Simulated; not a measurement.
# Si2LuPt2, a composed functional: a self-consistent calculation at fixed positions

Program: an electronic-structure code (development build), plane waves with its own PAW datasets. The cell is strained, with displaced atoms. It was generated, and needn't be a real material.

## Input

Lengths are in Å, energies in eV and positions fractional. Keys for the starting density, mixing and convergence are left out.

```yaml
crystal:
  lattice:
    - [-0.0286, 4.243035, 0.013548]
    - [4.214906, -0.0286, -0.018093]
    - [2.115108, 2.090778, -5.108661]
  atoms:
    - { symbol: Si, position: [0.375205, 0.381592, 0.257013] }
    - { symbol: Si, position: [0.613907, 0.62007, 0.754909] }
    - { symbol: Lu, position: [0.024704, 0.96628, 0.966964] }
    - { symbol: Pt, position: [0.753897, 0.209097, 0.510174] }
    - { symbol: Pt, position: [0.255454, 0.791888, 0.492057] }
kpoints:
  mp_grid: { grid: [5, 5, 4], shift: [0.5, 0.5, 0.5] }
magnetization:
  spin_polarized: false
scf:
  occupations: { method: fermi_dirac }
  lower_state_search: "off"
hamiltonian:
  pseudopotentials: { kind: paw }
  xc: { exchange: b88, correlation: lda }
basis:
  ecutwfc: 420
```

## Result

- Free energy: -41468.4906 eV per cell, -8293.6981 eV per atom (its zero depends on the PAW datasets)
- Energy extrapolated to zero smearing: -41468.4485 eV per cell
- Valence electrons: 69
- k-points at the start of the run: 50
- Spin: not polarised

Electrons near each atom are the smooth valence density's integral over a sphere (radii in Å: Si 1.40, Lu 1.40, Pt 1.40). The spheres may overlap, only waves up to 11 Å⁻¹ are summed, and the values aren't ionic charges.

| Atom | Electrons |
|---|---|
| Si 1 | 3.75 |
| Si 2 | 3.73 |
| Lu 3 | 22.76 |
| Pt 4 | 17.27 |
| Pt 5 | 17.27 |

Long-wave Fourier components of the smooth valence density, as its integral over the cell times exp(-iG·r), in electrons:

| h k l | d, Å | Re | Im |
|---|---|---|---|
| 0 0 1 | 5.106 | -9.02 | 4.63 |
| 1 0 0 | 3.927 | 16.3 | -3.12 |
| 1 0 1 | 3.909 | 15.5 | 1.08 |
| 0 1 1 | 3.908 | 9.84 | 8.16 |
| 0 1 0 | 3.884 | 23.1 | 4.12 |
| 1 -1 0 | 3.010 | -2.98 | -5.53 |
| 1 1 1 | 2.970 | -2.63 | 5.30 |
| 1 0 -1 | 2.663 | 17.1 | -5.62 |
| 0 1 2 | 2.659 | 16.7 | 9.21 |
| 1 0 2 | 2.647 | 18.4 | 3.95 |
| 0 1 -1 | 2.637 | 10.8 | 0.07 |
| 1 -1 -1 | 2.605 | 31.6 | -8.87 |
| 1 -1 1 | 2.581 | 33.1 | -3.07 |
| 1 1 2 | 2.569 | 32.0 | 6.19 |

This state isn't known to be the ground state.
